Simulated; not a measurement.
# F6Ba, r2SCAN: a self-consistent calculation at fixed positions

Program: an electronic-structure code (development build), plane waves with its own PAW datasets. The cell is a crystal's, with a point defect. It was generated, and needn't be a real material.

## Input

Lengths are in Å, energies in eV and positions fractional. Keys for the starting density, mixing and convergence are left out.

```yaml
crystal:
  lattice:
    - [4.969033, 0.096067, -0.134609]
    - [-0.495551, 4.868465, 0.03084]
    - [-0.736241, -0.655396, 4.820014]
  atoms:
    - { symbol: F, position: [0.265786, 0.256839, 0.839192] }
    - { symbol: F, position: [0.857779, 0.271472, 0.250477] }
    - { symbol: F, position: [0.297439, 0.855211, 0.270155] }
    - { symbol: F, position: [0.736797, 0.723034, 0.134029] }
    - { symbol: F, position: [0.724317, 0.125576, 0.723553] }
    - { symbol: F, position: [0.146833, 0.723898, 0.743378] }
    - { symbol: Ba, position: [0.486464, 0.504353, 0.474784] }
kpoints:
  mp_grid: { grid: [4, 4, 4], shift: [0.0, 0.0, 0.5] }
magnetization:
  spin_polarized: false
scf:
  occupations: { method: fermi_dirac }
  lower_state_search: "off"
hamiltonian:
  pseudopotentials: { kind: paw }
  xc: r2scan
total_charge: -1
basis:
  ecutwfc: 500
```

## Result

- Free energy: -10814.0187 eV per cell, -1544.8598 eV per atom (its zero depends on the PAW datasets)
- Energy extrapolated to zero smearing: -10813.8122 eV per cell
- Valence electrons: 53
- k-points at the start of the run: 32
- Spin: not polarised

Electrons near each atom are the smooth valence density's integral over a sphere (radii in Å: F 0.96, Ba 1.40). The spheres may overlap, only waves up to 11 Å⁻¹ are summed, and the values aren't ionic charges.

| Atom | Electrons |
|---|---|
| F 1 | 6.51 |
| F 2 | 6.51 |
| F 3 | 6.59 |
| F 4 | 6.52 |
| F 5 | 6.51 |
| F 6 | 6.51 |
| Ba 7 | 7.45 |

Long-wave Fourier components of the smooth valence density, as its integral over the cell times exp(-iG·r), in electrons:

| h k l | d, Å | Re | Im |
|---|---|---|---|
| 1 0 0 | 4.865 | -2.38 | -0.44 |
| 0 1 0 | 4.837 | -0.96 | 0.58 |
| 0 0 1 | 4.801 | -0.56 | -0.39 |
| 1 0 -1 | 3.796 | -3.00 | -0.14 |
| 0 1 -1 | 3.650 | -3.83 | -1.07 |
| 1 -1 0 | 3.624 | -4.30 | 1.29 |
| 1 1 0 | 3.264 | 7.35 | -0.44 |
| 0 1 1 | 3.208 | 8.22 | 1.91 |
| 1 0 1 | 3.133 | 10.1 | 2.09 |
| 1 1 -1 | 3.016 | 7.44 | 0.13 |
| 1 -1 -1 | 2.957 | 4.49 | -1.58 |
| 1 -1 1 | 2.832 | 5.05 | -0.38 |
| 1 1 1 | 2.465 | -24.9 | -1.73 |
| 2 0 0 | 2.433 | -17.9 | 1.74 |

This state isn't known to be the ground state.
